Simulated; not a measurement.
# Ga4Co4, LDA +U: a self-consistent calculation at fixed positions

Program: an electronic-structure code (development build), plane waves with its own PAW datasets. The cell is a known structure type with other elements put in, at an estimated volume. It was generated, and needn't be a real material.

## Input

Lengths are in Å, energies in eV and positions fractional. Keys for the starting density, mixing and convergence are left out.

```yaml
crystal:
  lattice:
    - [1.770803, 3.067119, 0.0]
    - [-1.770803, 3.067119, 0.0]
    - [0.0, 0.0, 9.678054]
  atoms:
    - { symbol: Ga, position: [0.3333, 0.3334, 0.125] }
    - { symbol: Ga, position: [0.3333, 0.3334, 0.625] }
    - { symbol: Ga, position: [0.6666, 0.6667, 0.375] }
    - { symbol: Ga, position: [0.6666, 0.6667, 0.875] }
    - { symbol: Co, position: [0.0, 0.0, 0.0], spin: 3, spin_axis: [0.22361, 0.3873, 0.89443] }
    - { symbol: Co, position: [0.0, 0.0, 0.5], spin: 3, spin_axis: [0.22361, 0.3873, -0.89443] }
    - { symbol: Co, position: [0.0, 0.0, 0.25], spin: 3, spin_axis: [0.22361, 0.3873, 0.89443] }
    - { symbol: Co, position: [0.0, 0.0, 0.75], spin: 3, spin_axis: [0.22361, 0.3873, -0.89443] }
kpoints:
  mp_grid: { grid: [6, 6, 2], shift: [0.0, 0.0, 0.5] }
magnetization:
  noncollinear: true
  spin_orbit: false
scf:
  occupations: { method: fermi_dirac }
hamiltonian:
  pseudopotentials: { kind: paw }
  xc: lda
  hubbard:
    projectors: all-electron-ortho-atomic
    sites: [{ species: Co, l: d, u_eff: 2.67 }]
basis:
  ecutwfc: 420
```

## Result

- Free energy: -35071.1425 eV per cell, -4383.8928 eV per atom (its zero depends on the PAW datasets)
- Energy extrapolated to zero smearing: -35071.0683 eV per cell
- Valence electrons: 120
- k-points at the start of the run: 40
- Spin: spinor wavefunctions
- Total spin moment of the cell: about (1.4, 2.5, 0.0) μB

Electrons near each atom are the smooth valence density's integral over a sphere (radii in Å: Ga 1.40, Co 1.39). The spheres may overlap, only waves up to 11 Å⁻¹ are summed, and the values aren't ionic charges. The spin moments are the program's own, under a smooth weight round each atom that overlaps its neighbours', so an atom can show some of a neighbour's spin and they needn't add up to the total.

| Atom | Electrons | Spin moment (x, y, z), μB |
|---|---|---|
| Ga 1 | 12.53 | -0.02, -0.03, 0.00 |
| Ga 2 | 12.53 | -0.02, -0.03, 0.00 |
| Ga 3 | 12.53 | -0.02, -0.03, 0.00 |
| Ga 4 | 12.53 | -0.02, -0.03, 0.00 |
| Co 5 | 17.20 | 0.39, 0.67, 0.00 |
| Co 6 | 17.20 | 0.39, 0.67, 0.00 |
| Co 7 | 17.20 | 0.39, 0.67, 0.00 |
| Co 8 | 17.20 | 0.39, 0.67, 0.00 |

Eigenvalues of the Hubbard occupation matrices (spin and orbital together):

- Co 5 3d: 0.55 0.55 0.82 0.84 0.84 0.85 0.85 0.87 0.94 0.94
- Co 6 3d: 0.55 0.55 0.82 0.84 0.84 0.85 0.85 0.87 0.94 0.94
- Co 7 3d: 0.55 0.55 0.82 0.84 0.84 0.85 0.85 0.87 0.94 0.94
- Co 8 3d: 0.55 0.55 0.82 0.84 0.84 0.85 0.85 0.87 0.94 0.94

Long-wave Fourier components of the smooth valence density, as its integral over the cell times exp(-iG·r), in electrons:

| h k l | d, Å | Re | Im |
|---|---|---|---|
| 0 1 0 | 3.067 | 32.8 | 0.01 |
| 1 0 0 | 3.067 | 32.8 | -0.01 |
| 1 1 0 | 3.067 | 32.9 | 0.00 |
| 0 1 2 | 2.591 | -28.8 | 0.01 |
| 0 1 -2 | 2.591 | 28.8 | -0.01 |
| 1 0 2 | 2.591 | -28.8 | -0.01 |
| 1 0 -2 | 2.591 | 28.8 | 0.01 |
| 1 1 2 | 2.591 | 28.8 | 0.00 |
| 1 1 -2 | 2.591 | -28.8 | 0.00 |
| 0 0 4 | 2.420 | 12.5 | 0.00 |
| 0 1 4 | 1.900 | 49.9 | 0.00 |
| 0 1 -4 | 1.900 | 49.9 | 0.00 |
| 1 0 4 | 1.900 | 49.9 | 0.00 |
| 1 0 -4 | 1.900 | 49.9 | 0.00 |

This state isn't known to be the ground state.
